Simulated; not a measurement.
# RuO4, r2SCAN: a self-consistent calculation at fixed positions

Program: an electronic-structure code (development build), plane waves with its own PAW datasets. The system is an isolated atom, molecule or cluster in a periodic box.

## Input

Lengths are in Å, energies in eV and positions fractional. Keys for the starting density, mixing and convergence are left out.

```yaml
crystal:
  lattice:
    - [14.110457, 0.0, 0.0]
    - [0.0, 14.110457, 0.0]
    - [0.0, 0.0, 14.110457]
  atoms:
    - { symbol: Ru, position: [0.5, 0.5, 0.5], spin: 2 }
    - { symbol: O, position: [0.623284267, 0.5, 0.5] }
    - { symbol: O, position: [0.5, 0.623284267, 0.5] }
    - { symbol: O, position: [0.376715733, 0.5, 0.5] }
    - { symbol: O, position: [0.5, 0.376715733, 0.5] }
kpoints:
  mp_grid: { grid: [1, 1, 1], shift: [0.0, 0.0, 0.0] }
magnetization:
  spin_polarized: true
scf:
  occupations: { method: fermi_dirac }
hamiltonian:
  pseudopotentials: { kind: paw }
  xc: r2scan
basis:
  ecutwfc: 500
```

## Result

- Free energy: -8152.1849 eV per cell, -1630.4370 eV per atom (its zero depends on the PAW datasets)
- Energy extrapolated to zero smearing: -8152.1803 eV per cell
- Valence electrons: 40
- k-points at the start of the run: 1 (the crystal's symmetry wasn't imposed)
- Spin: collinear
- Total spin moment of the cell: about 0.0 μB

Electrons near each atom are the smooth valence density's integral over a sphere (radii in Å: Ru 1.40, O 0.95). The spheres may overlap, only waves up to 11 Å⁻¹ are summed, and the values aren't ionic charges. The spin moments are the program's own, from other spheres that don't overlap.

| Atom | Electrons | Spin moment, μB |
|---|---|---|
| Ru 1 | 17.05 | 0.49 |
| O 2 | 5.55 | -0.40 |
| O 3 | 5.57 | -0.09 |
| O 4 | 5.57 | -0.10 |
| O 5 | 5.55 | -0.40 |

Long-wave Fourier components of the smooth valence density, as its integral over the cell times exp(-iG·r), in electrons:

| h k l | d, Å | Re | Im |
|---|---|---|---|
| 0 0 1 | 14.111 | -39.2 | 0.00 |
| 0 1 0 | 14.111 | -35.7 | 0.01 |
| 1 0 0 | 14.111 | -35.7 | -0.01 |
| 0 1 1 | 9.978 | 35.0 | -0.01 |
| 0 1 -1 | 9.978 | 35.0 | -0.01 |
| 1 0 1 | 9.978 | 35.0 | 0.01 |
| 1 0 -1 | 9.978 | 35.0 | 0.01 |
| 1 1 0 | 9.978 | 31.5 | 0.00 |
| 1 -1 0 | 9.978 | 31.5 | 0.02 |
| 1 1 1 | 8.147 | -30.9 | 0.00 |
| 1 1 -1 | 8.147 | -30.9 | 0.00 |
| 1 -1 1 | 8.147 | -30.9 | -0.02 |
| 1 -1 -1 | 8.147 | -30.9 | -0.02 |
| 0 0 2 | 7.055 | 37.1 | 0.00 |

This state isn't known to be the ground state.
